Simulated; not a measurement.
# Co2Si2Nb2, r2SCAN: a self-consistent calculation at fixed positions

Program: an electronic-structure code (development build), plane waves with its own PAW datasets. The cell is a known structure type with other elements put in, at an estimated volume. It was generated, and needn't be a real material.

## Input

Lengths are in Å, energies in eV and positions fractional. Keys for the starting density, mixing and convergence are left out.

```yaml
crystal:
  lattice:
    - [3.589236, 0.0, 0.0]
    - [1.794618, -7.386051, 0.0]
    - [0.0, 0.0, -3.421197]
  atoms:
    - { symbol: Co, position: [0.293, 0.414, 0.75] }
    - { symbol: Co, position: [0.707, 0.586, 0.25] }
    - { symbol: Si, position: [0.46, 0.08, 0.75] }
    - { symbol: Si, position: [0.54, 0.92, 0.25] }
    - { symbol: Nb, position: [0.099, 0.802, 0.75] }
    - { symbol: Nb, position: [0.901, 0.198, 0.25] }
kpoints:
  mp_grid: { grid: [5, 3, 5], shift: [0.0, 0.5, 0.5] }
magnetization:
  spin_polarized: false
scf:
  occupations: { method: fermi_dirac }
  lower_state_search: "off"
hamiltonian:
  pseudopotentials: { kind: paw }
  xc: r2scan
basis:
  ecutwfc: 500
```

## Result

- Free energy: -20666.9462 eV per cell, -3444.4910 eV per atom (its zero depends on the PAW datasets)
- Energy extrapolated to zero smearing: -20666.8217 eV per cell
- Valence electrons: 68
- k-points at the start of the run: 24
- Spin: not polarised

Electrons near each atom are the smooth valence density's integral over a sphere (radii in Å: Co 1.39, Si 1.40, Nb 1.40). The spheres may overlap, only waves up to 11 Å⁻¹ are summed, and the values aren't ionic charges.

| Atom | Electrons |
|---|---|
| Co 1 | 16.37 |
| Co 2 | 16.37 |
| Si 3 | 4.45 |
| Si 4 | 4.45 |
| Nb 5 | 11.32 |
| Nb 6 | 11.32 |

Long-wave Fourier components of the smooth valence density, as the integral over the cell of the density times exp(-iG·r), in electrons:

| h k l | d, Å | Re | Im |
|---|---|---|---|
| 0 1 0 | 7.386 | -14.5 | 0.00 |
| 0 2 0 | 3.693 | 1.86 | 0.00 |
| 1 0 0 | 3.488 | 2.48 | 0.00 |
| 1 1 0 | 3.488 | 2.48 | 0.00 |
| 0 1 1 | 3.104 | 1.15 | 0.00 |
| 0 1 -1 | 3.104 | -1.15 | 0.00 |
| 1 2 0 | 2.901 | 12.7 | 0.00 |
| 1 -1 0 | 2.901 | 12.7 | 0.00 |
| 0 2 1 | 2.510 | -25.7 | 0.00 |
| 0 2 -1 | 2.510 | 25.7 | 0.00 |
| 0 3 0 | 2.462 | -7.35 | 0.00 |
| 1 0 1 | 2.442 | 27.6 | 0.00 |
| 1 0 -1 | 2.442 | -27.6 | 0.00 |
| 1 1 1 | 2.442 | -27.6 | 0.00 |

This state isn't known to be the ground state. Spin polarisation was switched off, and a magnetic state may lie much lower.
